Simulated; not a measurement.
# Cu2TmGe2, r2SCAN: a self-consistent calculation at fixed positions

Program: an electronic-structure code (development build), plane waves with its own PAW datasets. The cell is strained, with displaced atoms. It was generated, and needn't be a real material.

## Input

Lengths are in Å, energies in eV and positions fractional. Keys for the starting density, mixing and convergence are left out.

```yaml
crystal:
  lattice:
    - [-0.035156, 4.07981, -0.026122]
    - [4.073183, -0.035156, 0.004491]
    - [2.013203, 2.056124, -5.215291]
  atoms:
    - { symbol: Cu, position: [0.427765, 0.347397, 0.223476] }
    - { symbol: Cu, position: [0.624968, 0.641174, 0.73906] }
    - { symbol: Tm, position: [0.068041, 0.980836, 0.967406] }
    - { symbol: Ge, position: [0.724328, 0.241841, 0.520136] }
    - { symbol: Ge, position: [0.270902, 0.697603, 0.517183] }
kpoints:
  mp_grid: { grid: [5, 5, 4], shift: [0.0, 0.5, 0.0] }
magnetization:
  spin_polarized: false
scf:
  occupations: { method: fermi_dirac }
  lower_state_search: standard
hamiltonian:
  pseudopotentials: { kind: paw }
  xc: r2scan
basis:
  ecutwfc: 500
```

## Result

- Free energy: -34791.2266 eV per cell, -6958.2453 eV per atom (its zero depends on the PAW datasets)
- Energy extrapolated to zero smearing: -34791.0541 eV per cell
- Valence electrons: 89
- k-points at the start of the run: 51
- Spin: not polarised

Electrons near each atom are the smooth valence density's integral over a sphere (radii in Å: Cu 1.40, Tm 1.40, Ge 1.40). The spheres may overlap, only waves up to 11 Å⁻¹ are summed, and the values aren't ionic charges.

| Atom | Electrons |
|---|---|
| Cu 1 | 18.73 |
| Cu 2 | 19.05 |
| Tm 3 | 20.85 |
| Ge 4 | 13.17 |
| Ge 5 | 13.24 |

Long-wave Fourier components of the smooth valence density, as the integral over the cell of the density times exp(-iG·r), in electrons:

| h k l | d, Å | Re | Im |
|---|---|---|---|
| 0 0 1 | 5.204 | -3.00 | 7.07 |
| 1 0 1 | 3.815 | 0.44 | -3.27 |
| 0 1 0 | 3.795 | -4.67 | 0.85 |
| 0 1 1 | 3.790 | -6.14 | 1.87 |
| 1 0 0 | 3.781 | -12.8 | -3.13 |
| 1 -1 0 | 2.907 | 22.0 | -10.4 |
| 1 1 1 | 2.858 | 24.9 | -3.58 |
| 1 0 2 | 2.660 | 33.1 | 1.72 |
| 0 1 -1 | 2.644 | 37.7 | -2.28 |
| 0 1 2 | 2.638 | 23.5 | 11.4 |
| 1 0 -1 | 2.626 | 28.6 | -12.3 |
| 0 0 2 | 2.602 | 4.12 | -4.64 |
| 1 -1 1 | 2.550 | 22.8 | -9.06 |
| 1 -1 -1 | 2.527 | 35.7 | -13.5 |

This state isn't known to be the ground state. Spin polarisation was switched off, and a magnetic state may lie much lower.
